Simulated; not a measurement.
# Sn4Gd4Ni4, PBE: a self-consistent calculation at fixed positions

Program: an electronic-structure code (development build), plane waves with its own PAW datasets. The cell is disordered. It was generated, and needn't be a real material.

## Input

Lengths are in Å, energies in eV and positions fractional. Keys for the starting density, mixing and convergence are left out.

```yaml
crystal:
  lattice:
    - [6.643975, 0.226068, 0.532756]
    - [-0.510037, 7.673177, -1.535322]
    - [-0.692705, 0.6597, 5.109063]
  atoms:
    - { symbol: Sn, position: [0.734614, 0.336572, 0.095894] }
    - { symbol: Sn, position: [0.382209, 0.434198, 0.918024] }
    - { symbol: Sn, position: [0.052111, 0.230085, 0.859569] }
    - { symbol: Sn, position: [0.95704, 0.825233, 0.29079] }
    - { symbol: Gd, position: [0.7609, 0.624416, 0.721965] }
    - { symbol: Gd, position: [0.318887, 0.051565, 0.223529] }
    - { symbol: Gd, position: [0.118953, 0.482285, 0.358262] }
    - { symbol: Gd, position: [0.630014, 0.028707, 0.740503] }
    - { symbol: Ni, position: [0.928335, 0.145489, 0.393542] }
    - { symbol: Ni, position: [0.508784, 0.352785, 0.476426] }
    - { symbol: Ni, position: [0.070824, 0.891905, 0.80096] }
    - { symbol: Ni, position: [0.583187, 0.773653, 0.170216] }
kpoints:
  mp_grid: { grid: [3, 3, 4], shift: [0.0, 0.0, 0.5] }
magnetization:
  spin_polarized: false
scf:
  occupations: { method: fermi_dirac }
  lower_state_search: "off"
hamiltonian:
  pseudopotentials: { kind: paw }
  xc: pbe
basis:
  ecutwfc: 420
```

## Result

- Free energy: -84757.0379 eV per cell, -7063.0865 eV per atom (its zero depends on the PAW datasets)
- Energy extrapolated to zero smearing: -84755.3321 eV per cell
- Valence electrons: 200
- k-points at the start of the run: 18
- Spin: not polarised

Electrons near each atom are the smooth valence density's integral over a sphere (radii in Å: Sn 1.40, Gd 1.40, Ni 1.38). The spheres may overlap, only waves up to 11 Å⁻¹ are summed, and the values aren't ionic charges.

| Atom | Electrons |
|---|---|
| Sn 1 | 12.63 |
| Sn 2 | 12.51 |
| Sn 3 | 12.56 |
| Sn 4 | 12.48 |
| Gd 5 | 15.93 |
| Gd 6 | 15.96 |
| Gd 7 | 15.97 |
| Gd 8 | 15.91 |
| Ni 9 | 17.65 |
| Ni 10 | 17.60 |
| Ni 11 | 17.40 |
| Ni 12 | 17.37 |

Long-wave Fourier components of the smooth valence density, as its integral over the cell times exp(-iG·r), in electrons:

| h k l | d, Å | Re | Im |
|---|---|---|---|
| 0 1 0 | 7.818 | 8.95 | -15.2 |
| 1 0 0 | 6.652 | 7.48 | 14.9 |
| 1 -1 0 | 5.197 | 26.5 | -4.25 |
| 0 0 1 | 5.181 | -2.44 | -11.3 |
| 1 1 0 | 4.945 | 5.31 | 2.30 |
| 0 1 -1 | 4.448 | 8.55 | 9.91 |
| 0 1 1 | 4.200 | 1.43 | 12.7 |
| 1 0 -1 | 4.197 | 1.46 | -7.24 |
| 1 0 1 | 3.987 | -16.9 | -0.83 |
| 0 2 0 | 3.909 | 1.78 | 18.8 |
| 1 1 -1 | 3.727 | 7.55 | -26.3 |
| 1 -1 -1 | 3.670 | -10.3 | -7.81 |
| 1 -1 1 | 3.669 | 11.5 | 11.3 |
| 1 -2 0 | 3.447 | -18.4 | -13.8 |

This state isn't known to be the ground state.
